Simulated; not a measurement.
# F4Cl4Sn4, revPBE: a self-consistent calculation at fixed positions

Program: an electronic-structure code (development build), plane waves with its own PAW datasets. The cell matches entry 2107070 of the Crystallography Open Database, at 1.002 times its volume per atom.

## Input

Lengths are in Å, energies in eV and positions fractional. Keys for the starting density, mixing and convergence are left out.

```yaml
crystal:
  lattice:
    - [6.12982846, 0.0, 0.0]
    - [0.0, 4.36772792, 0.0]
    - [0.0, 0.0, 10.14233452]
  atoms:
    - { symbol: F, position: [0.4027, 0.25, 0.5195] }
    - { symbol: F, position: [0.0973, 0.75, 0.0195] }
    - { symbol: F, position: [0.9027, 0.25, 0.9805] }
    - { symbol: F, position: [0.5973, 0.75, 0.4805] }
    - { symbol: Cl, position: [0.3947, 0.25, 0.8638] }
    - { symbol: Cl, position: [0.1053, 0.75, 0.3638] }
    - { symbol: Cl, position: [0.8947, 0.25, 0.6362] }
    - { symbol: Cl, position: [0.6053, 0.75, 0.1362] }
    - { symbol: Sn, position: [0.2122, 0.25, 0.0861] }
    - { symbol: Sn, position: [0.2878, 0.75, 0.5861] }
    - { symbol: Sn, position: [0.7122, 0.25, 0.4139] }
    - { symbol: Sn, position: [0.7878, 0.75, 0.9139] }
kpoints:
  mp_grid: { grid: [3, 4, 2], shift: [0.5, 0.0, 0.0] }
magnetization:
  spin_polarized: false
scf:
  occupations: { method: fermi_dirac }
  lower_state_search: "off"
hamiltonian:
  pseudopotentials: { kind: paw }
  xc: revpbe
basis:
  ecutwfc: 420
```

## Result

- Free energy: -31697.8651 eV per cell, -2641.4888 eV per atom (its zero depends on the PAW datasets)
- Energy extrapolated to zero smearing: -31697.8651 eV per cell
- Valence electrons: 112
- k-points at the start of the run: 12
- Spin: not polarised

Electrons near each atom are the smooth valence density's integral over a sphere (radii in Å: F 0.96, Cl 1.28, Sn 1.40). The spheres may overlap, only waves up to 11 Å⁻¹ are summed, and the values aren't ionic charges.

| Atom | Electrons |
|---|---|
| F 1 | 6.72 |
| F 2 | 6.72 |
| F 3 | 6.72 |
| F 4 | 6.72 |
| Cl 5 | 6.23 |
| Cl 6 | 6.23 |
| Cl 7 | 6.23 |
| Cl 8 | 6.23 |
| Sn 9 | 12.01 |
| Sn 10 | 12.01 |
| Sn 11 | 12.01 |
| Sn 12 | 12.01 |

Long-wave Fourier components of the smooth valence density, as its integral over the cell times exp(-iG·r), in electrons:

| h k l | d, Å | Re | Im |
|---|---|---|---|
| 1 0 1 | 5.246 | 18.3 | 0.00 |
| 1 0 -1 | 5.246 | 18.3 | 0.00 |
| 0 0 2 | 5.071 | 42.5 | 0.00 |
| 0 1 1 | 4.012 | -2.92 | 0.00 |
| 0 1 -1 | 4.012 | 2.92 | 0.00 |
| 1 0 2 | 3.907 | -25.2 | 0.00 |
| 1 0 -2 | 3.907 | 25.2 | 0.00 |
| 1 1 1 | 3.357 | -22.8 | 0.00 |
| 1 1 -1 | 3.357 | -22.8 | 0.00 |
| 1 -1 1 | 3.357 | 22.8 | 0.00 |
| 1 -1 -1 | 3.357 | 22.8 | 0.00 |
| 2 0 0 | 3.065 | -18.5 | 0.00 |
| 1 0 3 | 2.960 | 25.3 | 0.00 |
| 1 0 -3 | 2.960 | 25.3 | 0.00 |

This state isn't known to be the ground state.
